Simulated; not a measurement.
# Pt4Sb4Fe4, PBE: a self-consistent calculation at fixed positions

Program: an electronic-structure code (development build), plane waves with its own PAW datasets. The cell is strained, with displaced atoms. It was generated, and needn't be a real material.

## Input

Lengths are in Å, energies in eV and positions fractional. Keys for the starting density, mixing and convergence are left out.

```yaml
crystal:
  lattice:
    - [6.447375, 0.131641, -0.123853]
    - [0.131641, 6.302046, -0.21214]
    - [-0.123853, -0.21214, 6.241907]
  atoms:
    - { symbol: Pt, position: [0.033137, 0.00566, 0.98027] }
    - { symbol: Pt, position: [0.48464, 0.99963, 0.521247] }
    - { symbol: Pt, position: [0.473325, 0.534949, 0.024271] }
    - { symbol: Pt, position: [0.000837, 0.492378, 0.497223] }
    - { symbol: Sb, position: [0.383384, 0.360135, 0.379731] }
    - { symbol: Sb, position: [0.127898, 0.617848, 0.866375] }
    - { symbol: Sb, position: [0.883017, 0.111809, 0.626358] }
    - { symbol: Sb, position: [0.654963, 0.858493, 0.121982] }
    - { symbol: Fe, position: [0.618222, 0.635774, 0.624673] }
    - { symbol: Fe, position: [0.869345, 0.386374, 0.116503] }
    - { symbol: Fe, position: [0.103922, 0.887554, 0.388215] }
    - { symbol: Fe, position: [0.379785, 0.115905, 0.860293] }
kpoints:
  mp_grid: { grid: [3, 3, 3], shift: [0.0, 0.0, 0.5] }
magnetization:
  spin_polarized: false
scf:
  occupations: { method: fermi_dirac }
  lower_state_search: "off"
hamiltonian:
  pseudopotentials: { kind: paw }
  xc: pbe
basis:
  ecutwfc: 420
```

## Result

- Free energy: -93943.7985 eV per cell, -7828.6499 eV per atom (its zero depends on the PAW datasets)
- Energy extrapolated to zero smearing: -93943.3314 eV per cell
- Valence electrons: 196
- k-points at the start of the run: 14
- Spin: not polarised

Electrons near each atom are the smooth valence density's integral over a sphere (radii in Å: Pt 1.40, Sb 1.40, Fe 1.40). The spheres may overlap, only waves up to 11 Å⁻¹ are summed, and the values aren't ionic charges.

| Atom | Electrons |
|---|---|
| Pt 1 | 17.12 |
| Pt 2 | 17.15 |
| Pt 3 | 17.20 |
| Pt 4 | 17.08 |
| Sb 5 | 13.14 |
| Sb 6 | 13.29 |
| Sb 7 | 13.21 |
| Sb 8 | 13.12 |
| Fe 9 | 15.25 |
| Fe 10 | 15.24 |
| Fe 11 | 15.36 |
| Fe 12 | 15.45 |

Long-wave Fourier components of the smooth valence density, as its integral over the cell times exp(-iG·r), in electrons:

| h k l | d, Å | Re | Im |
|---|---|---|---|
| 1 0 0 | 6.440 | 1.84 | -4.52 |
| 0 1 0 | 6.287 | 1.97 | 3.84 |
| 0 0 1 | 6.228 | -2.02 | 4.75 |
| 1 1 0 | 4.590 | -1.90 | -8.72 |
| 0 1 -1 | 4.579 | -3.17 | -7.56 |
| 1 0 -1 | 4.562 | -4.14 | 2.65 |
| 1 -1 0 | 4.413 | 5.18 | -3.05 |
| 1 0 1 | 4.396 | 4.17 | -4.94 |
| 0 1 1 | 4.285 | -3.76 | 7.33 |
| 1 1 -1 | 3.834 | 17.1 | 1.70 |
| 1 -1 1 | 3.637 | 14.2 | 1.33 |
| 1 1 1 | 3.570 | 18.7 | -8.42 |
| 1 -1 -1 | 3.565 | 15.7 | 6.43 |
| 2 0 0 | 3.220 | 46.7 | 2.21 |

This state isn't known to be the ground state.
